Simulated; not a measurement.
# Cl4, PBE: a self-consistent calculation at fixed positions

Program: an electronic-structure code (development build), plane waves with its own PAW datasets. The cell is a known structure type with other elements put in, then strained and with its atoms displaced. It was generated, and needn't be a real material.

## Input

Lengths are in Å, energies in eV and positions fractional. Keys for the starting density, mixing and convergence are left out.

```yaml
crystal:
  lattice:
    - [-3.099332, -0.023055, 2.063946]
    - [0.019429, -8.646817, 0.123762]
    - [3.113721, -0.037478, 2.085786]
  atoms:
    - { symbol: Cl, position: [0.160711, 0.881702, 0.117311] }
    - { symbol: Cl, position: [0.672272, 0.601407, 0.674592] }
    - { symbol: Cl, position: [0.907785, 0.113606, 0.847126] }
    - { symbol: Cl, position: [0.299191, 0.385927, 0.293376] }
kpoints:
  mp_grid: { grid: [5, 2, 5], shift: [0.0, 0.0, 0.0] }
magnetization:
  spin_polarized: false
scf:
  occupations: { method: fermi_dirac }
  lower_state_search: "off"
hamiltonian:
  pseudopotentials: { kind: paw }
  xc: pbe
basis:
  ecutwfc: 420
```

## Result

- Free energy: -4316.7287 eV per cell, -1079.1822 eV per atom (its zero depends on the PAW datasets)
- Energy extrapolated to zero smearing: -4316.7167 eV per cell
- Valence electrons: 28
- k-points at the start of the run: 26
- Spin: not polarised

Electrons near each atom are the smooth valence density's integral over a sphere (radii in Å: Cl 1.28). The spheres may overlap, only waves up to 11 Å⁻¹ are summed, and the values aren't ionic charges.

| Atom | Electrons |
|---|---|
| Cl 1 | 5.96 |
| Cl 2 | 5.91 |
| Cl 3 | 5.96 |
| Cl 4 | 5.90 |

Long-wave Fourier components of the smooth valence density, as its integral over the cell times exp(-iG·r), in electrons:

| h k l | d, Å | Re | Im |
|---|---|---|---|
| 0 1 0 | 8.644 | -0.45 | -0.25 |
| 0 2 0 | 4.322 | 3.27 | 0.21 |
| 0 0 1 | 3.461 | 2.30 | 0.30 |
| 1 0 0 | 3.439 | 2.30 | -1.48 |
| 0 1 1 | 3.243 | 5.02 | 0.60 |
| 1 1 0 | 3.219 | 5.10 | -1.72 |
| 0 1 -1 | 3.184 | 6.28 | -0.38 |
| 1 -1 0 | 3.172 | 6.72 | 0.22 |
| 1 0 -1 | 3.106 | 13.4 | -2.28 |
| 1 -1 -1 | 2.928 | -0.17 | -1.41 |
| 1 1 -1 | 2.919 | -0.74 | -1.53 |
| 0 3 0 | 2.881 | -0.95 | 0.19 |
| 0 2 1 | 2.737 | 9.71 | 1.58 |
| 1 2 0 | 2.720 | 9.30 | 0.00 |

This state isn't known to be the ground state.
